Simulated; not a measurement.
# S2Ce2Sn2, r2SCAN: a self-consistent calculation at fixed positions

Program: an electronic-structure code (development build), plane waves with its own PAW datasets. The cell is a known structure type with other elements put in, at an estimated volume. It was generated, and needn't be a real material.

## Input

Lengths are in Å, energies in eV and positions fractional. Keys for the starting density, mixing and convergence are left out.

```yaml
crystal:
  lattice:
    - [2.408472, 4.171591, 0.0]
    - [-2.408472, 4.171591, 0.0]
    - [0.0, 0.0, 8.266476]
  atoms:
    - { symbol: S, position: [0.3333, 0.3334, 0.25] }
    - { symbol: S, position: [0.6666, 0.6667, 0.75] }
    - { symbol: Ce, position: [0.0, 0.0, 0.0] }
    - { symbol: Ce, position: [0.0, 0.0, 0.5] }
    - { symbol: Sn, position: [0.3333, 0.3334, 0.75] }
    - { symbol: Sn, position: [0.6666, 0.6667, 0.25] }
kpoints:
  mp_grid: { grid: [4, 4, 2], shift: [0.0, 0.0, 0.5] }
magnetization:
  spin_polarized: false
scf:
  occupations: { method: fermi_dirac }
  lower_state_search: standard
hamiltonian:
  pseudopotentials: { kind: paw }
  xc: r2scan
basis:
  ecutwfc: 500
```

## Result

- Free energy: -27071.8920 eV per cell, -4511.9820 eV per atom (its zero depends on the PAW datasets)
- Energy extrapolated to zero smearing: -27071.6451 eV per cell
- Valence electrons: 64
- k-points at the start of the run: 7
- Spin: not polarised

Electrons near each atom are the smooth valence density's integral over a sphere (radii in Å: S 1.32, Ce 1.40, Sn 1.40). The spheres may overlap, only waves up to 11 Å⁻¹ are summed, and the values aren't ionic charges.

| Atom | Electrons |
|---|---|
| S 1 | 5.21 |
| S 2 | 5.21 |
| Ce 3 | 9.20 |
| Ce 4 | 9.20 |
| Sn 5 | 12.27 |
| Sn 6 | 12.27 |

Long-wave Fourier components of the smooth valence density, as its integral over the cell times exp(-iG·r), in electrons:

| h k l | d, Å | Re | Im |
|---|---|---|---|
| 0 1 0 | 4.172 | -0.45 | 0.00 |
| 1 0 0 | 4.172 | -0.45 | 0.00 |
| 1 1 0 | 4.172 | -0.45 | 0.00 |
| 0 0 2 | 4.133 | -14.5 | 0.00 |
| 0 1 1 | 3.724 | 10.5 | 0.00 |
| 0 1 -1 | 3.724 | -10.5 | 0.00 |
| 1 0 1 | 3.724 | 10.5 | 0.00 |
| 1 0 -1 | 3.724 | -10.5 | 0.00 |
| 1 1 1 | 3.724 | -10.6 | 0.00 |
| 1 1 -1 | 3.724 | 10.6 | 0.00 |
| 0 1 2 | 2.936 | 19.1 | 0.00 |
| 0 1 -2 | 2.936 | 19.1 | 0.00 |
| 1 0 2 | 2.936 | 19.1 | 0.00 |
| 1 0 -2 | 2.936 | 19.1 | 0.00 |

This state isn't known to be the ground state.
